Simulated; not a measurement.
# Ag2Si2Gd, PBE0: a self-consistent calculation at fixed positions

Program: an electronic-structure code (development build), plane waves with its own PAW datasets. The cell is a known structure type with other elements put in, then strained and with its atoms displaced. It was generated, and needn't be a real material.

## Input

Lengths are in Å, energies in eV and positions fractional. Keys for the starting density, mixing and convergence are left out.

```yaml
crystal:
  lattice:
    - [-0.009598, 4.111075, 0.065033]
    - [4.229713, -0.009598, -0.031126]
    - [2.149711, 1.967889, -5.202594]
  atoms:
    - { symbol: Ag, position: [0.735706, 0.231436, 0.493894] }
    - { symbol: Ag, position: [0.224887, 0.763981, 0.500684] }
    - { symbol: Si, position: [0.375484, 0.370516, 0.291661] }
    - { symbol: Si, position: [0.650759, 0.638977, 0.726851] }
    - { symbol: Gd, position: [0.004552, 0.990821, 0.00538], spin: 7.0 }
kpoints:
  mp_grid: { grid: [5, 5, 4], shift: [0, 0, 0] }
magnetization:
  spin_polarized: true
scf:
  occupations: { method: fermi_dirac, width: 0.0211 }
hamiltonian:
  pseudopotentials: { kind: paw }
  xc: pbe0
basis:
  ecutwfc: 420
```

## Result

- Free energy: -25792.3276 eV per cell, -5158.4655 eV per atom (its zero depends on the PAW datasets)
- Energy extrapolated to zero smearing: -25792.3276 eV per cell
- Valence electrons: 64
- k-points at the start of the run: 51
- Spin: collinear
- Total spin moment of the cell: about 7.2 μB

Electrons near each atom are the smooth valence density's integral over a sphere (radii in Å: Ag 1.40, Si 1.40, Gd 1.40). The spheres may overlap, only waves up to 11 Å⁻¹ are summed, and the values aren't ionic charges. The spin moments are the program's own, from other spheres that don't overlap.

| Atom | Electrons | Spin moment, μB |
|---|---|---|
| Ag 1 | 18.68 | 0.00 |
| Ag 2 | 18.64 | -0.01 |
| Si 3 | 3.85 | -0.02 |
| Si 4 | 3.65 | -0.02 |
| Gd 5 | 15.57 | 7.14 |

Long-wave Fourier components of the smooth valence density, as its integral over the cell times exp(-iG·r), in electrons:

| h k l | d, Å | Re | Im |
|---|---|---|---|
| 0 0 1 | 5.217 | -19.3 | -0.99 |
| 0 1 1 | 3.940 | 6.63 | 0.39 |
| 0 1 0 | 3.900 | 13.0 | 0.85 |
| 1 0 0 | 3.866 | 11.0 | -0.04 |
| 1 0 1 | 3.783 | 9.68 | -0.50 |
| 1 -1 0 | 2.954 | -12.5 | -3.72 |
| 1 1 1 | 2.941 | -12.4 | -4.27 |
| 0 1 2 | 2.706 | 14.1 | -0.13 |
| 1 0 -1 | 2.697 | 9.38 | -0.12 |
| 0 1 -1 | 2.667 | 8.57 | 0.88 |
| 1 0 2 | 2.614 | 9.91 | -1.15 |
| 0 0 2 | 2.609 | 30.2 | 0.32 |
| 1 -1 -1 | 2.607 | 30.8 | 1.61 |
| 1 1 0 | 2.576 | 30.7 | 3.38 |

This state isn't known to be the ground state.
